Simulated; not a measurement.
# BaSi2S2, a composed functional: a self-consistent calculation at fixed positions

Program: an electronic-structure code (development build), plane waves with its own PAW datasets. The cell is a crystal's, with a point defect. It was generated, and needn't be a real material.

## Input

Lengths are in Å, energies in eV and positions fractional. Keys for the starting density, mixing and convergence are left out.

```yaml
crystal:
  lattice:
    - [3.970617, -0.001482, 0.003518]
    - [-0.001482, 3.980258, -0.000782]
    - [0.008064, -0.001792, 9.032256]
  atoms:
    - { symbol: Ba, position: [0.478468, 0.972831, 0.749288] }
    - { symbol: Si, position: [0.98608, 0.02263, 0.99982] }
    - { symbol: Si, position: [0.501557, 0.519998, 0.995644] }
    - { symbol: S, position: [0.981526, 0.506565, 0.611627] }
    - { symbol: S, position: [0.502648, 0.011545, 0.370037] }
kpoints:
  mp_grid: { grid: [5, 5, 2], shift: [0.5, 0.0, 0.0] }
magnetization:
  spin_polarized: false
scf:
  occupations: { method: fermi_dirac }
  lower_state_search: "off"
hamiltonian:
  pseudopotentials: { kind: paw }
  xc: { exchange: rpw86, correlation: pbe }
basis:
  ecutwfc: 420
```

## Result

- Free energy: -9130.4867 eV per cell, -1826.0973 eV per atom (its zero depends on the PAW datasets)
- Energy extrapolated to zero smearing: -9130.3803 eV per cell
- Valence electrons: 30
- k-points at the start of the run: 26
- Spin: not polarised

Electrons near each atom are the smooth valence density's integral over a sphere (radii in Å: Ba 1.40, Si 1.40, S 1.32). The spheres may overlap, only waves up to 11 Å⁻¹ are summed, and the values aren't ionic charges.

| Atom | Electrons |
|---|---|
| Ba 1 | 7.51 |
| Si 2 | 2.92 |
| Si 3 | 2.94 |
| S 4 | 5.14 |
| S 5 | 4.76 |

Long-wave Fourier components of the smooth valence density, as its integral over the cell times exp(-iG·r), in electrons:

| h k l | d, Å | Re | Im |
|---|---|---|---|
| 0 0 1 | 9.032 | -1.23 | 8.29 |
| 0 0 2 | 4.516 | -1.10 | 0.19 |
| 0 1 0 | 3.980 | 4.97 | 0.75 |
| 1 0 0 | 3.971 | -5.04 | -0.01 |
| 0 1 -1 | 3.643 | 1.46 | 0.18 |
| 0 1 1 | 3.642 | -0.69 | -0.13 |
| 1 0 1 | 3.637 | 0.03 | -0.14 |
| 1 0 -1 | 3.632 | -0.78 | -0.22 |
| 0 0 3 | 3.011 | 5.58 | -2.39 |
| 0 1 -2 | 2.987 | -4.11 | -5.51 |
| 0 1 2 | 2.986 | -3.56 | 4.39 |
| 1 0 2 | 2.985 | 4.11 | -4.47 |
| 1 0 -2 | 2.979 | 3.57 | 5.63 |
| 1 -1 0 | 2.812 | -6.06 | -0.12 |

This state isn't known to be the ground state.
